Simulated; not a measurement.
# CBr4, a composed functional: a self-consistent calculation at fixed positions

Program: an electronic-structure code (development build), plane waves with its own PAW datasets. The system is an isolated atom, molecule or cluster in a periodic box.

## Input

Lengths are in Å, energies in eV and positions fractional. Keys for the starting density, mixing and convergence are left out.

```yaml
crystal:
  lattice:
    - [11.167542, 0.0, 0.0]
    - [0.0, 10.660814, 0.0]
    - [0.0, 0.0, 10.729747]
  atoms:
    - { symbol: C, position: [0.499890587, 0.553727561, 0.460163751] }
    - { symbol: Br, position: [0.642649486, 0.625663975, 0.373568325] }
    - { symbol: Br, position: [0.357350514, 0.606895836, 0.371931105] }
    - { symbol: Br, position: [0.498018016, 0.621253883, 0.628068895] }
    - { symbol: Br, position: [0.509808108, 0.374336025, 0.464503738] }
kpoints:
  mp_grid: { grid: [1, 1, 1], shift: [0, 0, 0] }
magnetization:
  spin_polarized: false
scf:
  occupations: { method: fermi_dirac }
hamiltonian:
  pseudopotentials: { kind: paw }
  xc:
    exchange: hjs_pbesol
    correlation: pbesol
    exx: { coeff: 0.177, omega: 0.23 }
basis:
  ecutwfc: 420
```

## Result

- Free energy: -11234.5189 eV per cell, -2246.9038 eV per atom (its zero depends on the PAW datasets)
- Valence electrons: 32
- k-points at the start of the run: 1
- Spin: not polarised

Electrons near each atom are the smooth valence density's integral over a sphere (radii in Å: C 1.06, Br 1.40). The spheres may overlap, only waves up to 11 Å⁻¹ are summed, and the values aren't ionic charges.

| Atom | Electrons |
|---|---|
| C 1 | 3.82 |
| Br 2 | 6.11 |
| Br 3 | 6.17 |
| Br 4 | 6.16 |
| Br 5 | 6.18 |

Long-wave Fourier components of the smooth valence density, as its integral over the cell times exp(-iG·r), in electrons:

| h k l | d, Å | Re | Im |
|---|---|---|---|
| 1 0 0 | 11.168 | -25.1 | 0.33 |
| 0 0 1 | 10.730 | -23.6 | -7.00 |
| 0 1 0 | 10.661 | -22.6 | 9.76 |
| 1 0 1 | 7.737 | 19.0 | 3.02 |
| 1 0 -1 | 7.737 | 18.8 | -3.71 |
| 1 1 0 | 7.711 | 17.6 | -6.04 |
| 1 -1 0 | 7.711 | 17.9 | 6.32 |
| 0 1 1 | 7.563 | 18.8 | -0.47 |
| 0 1 -1 | 7.563 | 14.7 | -10.6 |
| 1 1 1 | 6.262 | -13.3 | 0.95 |
| 1 1 -1 | 6.262 | -13.6 | 5.51 |
| 1 -1 1 | 6.262 | -13.3 | -6.01 |
| 1 -1 -1 | 6.262 | -13.7 | -0.49 |
| 2 0 0 | 5.584 | 11.5 | -0.52 |

This state isn't known to be the ground state.
